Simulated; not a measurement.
# BaTiO3, HSE06: a self-consistent calculation at fixed positions

Program: an electronic-structure code (development build), plane waves with its own PAW datasets. The cell matches entry 9016638 of the Crystallography Open Database, at 0.983 times its volume per atom.

## Input

Lengths are in Å, energies in eV and positions fractional. Keys for the starting density, mixing and convergence are left out.

```yaml
crystal:
  lattice:
    - [-3.96517019, 0.0, 0.0]
    - [0.0, -2.82173062, 2.8291888]
    - [0.0, 2.82173062, 2.8291888]
  atoms:
    - { symbol: Ba, position: [0.0, 0.0, 0.0] }
    - { symbol: Ti, position: [0.5, 0.5169, 0.5169] }
    - { symbol: O, position: [0.0, 0.401, 0.401] }
    - { symbol: O, position: [0.5, 0.9926, 0.5046] }
    - { symbol: O, position: [0.5, 0.5046, 0.9926] }
kpoints:
  mp_grid: { grid: [2, 2, 2], shift: [0, 0, 0] }
magnetization:
  spin_polarized: false
scf:
  occupations: { method: fermi_dirac }
hamiltonian:
  pseudopotentials: { kind: paw }
  xc: hse06
basis:
  ecutwfc: 420
```

## Result

The hybrid ran on the mesh above. Its free energy and density were then corrected to a 5×5×5 mesh, by adding the change that a PBE run showed between the two meshes.

- Free energy: -10162.3869 eV per cell, -2032.4774 eV per atom (its zero depends on the PAW datasets)
- Valence electrons: 40
- k-points at the start of the run: 6
- Spin: not polarised

Electrons near each atom are the smooth valence density's integral over a sphere (radii in Å: Ba 1.40, Ti 1.40, O 0.95). The spheres may overlap, only waves up to 11 Å⁻¹ are summed, and the values aren't ionic charges.

| Atom | Electrons |
|---|---|
| Ba 1 | 7.53 |
| Ti 2 | 11.55 |
| O 3 | 5.75 |
| O 4 | 5.75 |
| O 5 | 5.75 |

Long-wave Fourier components of the smooth valence density, as its integral over the cell times exp(-iG·r), in electrons:

| h k l | d, Å | Re | Im |
|---|---|---|---|
| 0 0 1 | 3.996 | -7.43 | -1.72 |
| 0 1 0 | 3.996 | -7.43 | -1.72 |
| 1 0 0 | 3.965 | -8.44 | 0.00 |
| 0 1 1 | 2.829 | 2.34 | 2.57 |
| 0 1 -1 | 2.822 | 5.46 | 0.00 |
| 1 0 1 | 2.815 | 6.18 | -3.60 |
| 1 0 -1 | 2.815 | 6.18 | 3.60 |
| 1 1 0 | 2.815 | 6.18 | -3.60 |
| 1 -1 0 | 2.815 | 6.18 | 3.60 |
| 1 1 1 | 2.303 | 4.78 | 4.83 |
| 1 -1 -1 | 2.303 | 4.78 | -4.83 |
| 1 1 -1 | 2.299 | 7.05 | 0.00 |
| 1 -1 1 | 2.299 | 7.05 | 0.00 |
| 0 0 2 | 1.998 | 12.6 | 2.05 |

This state isn't known to be the ground state.
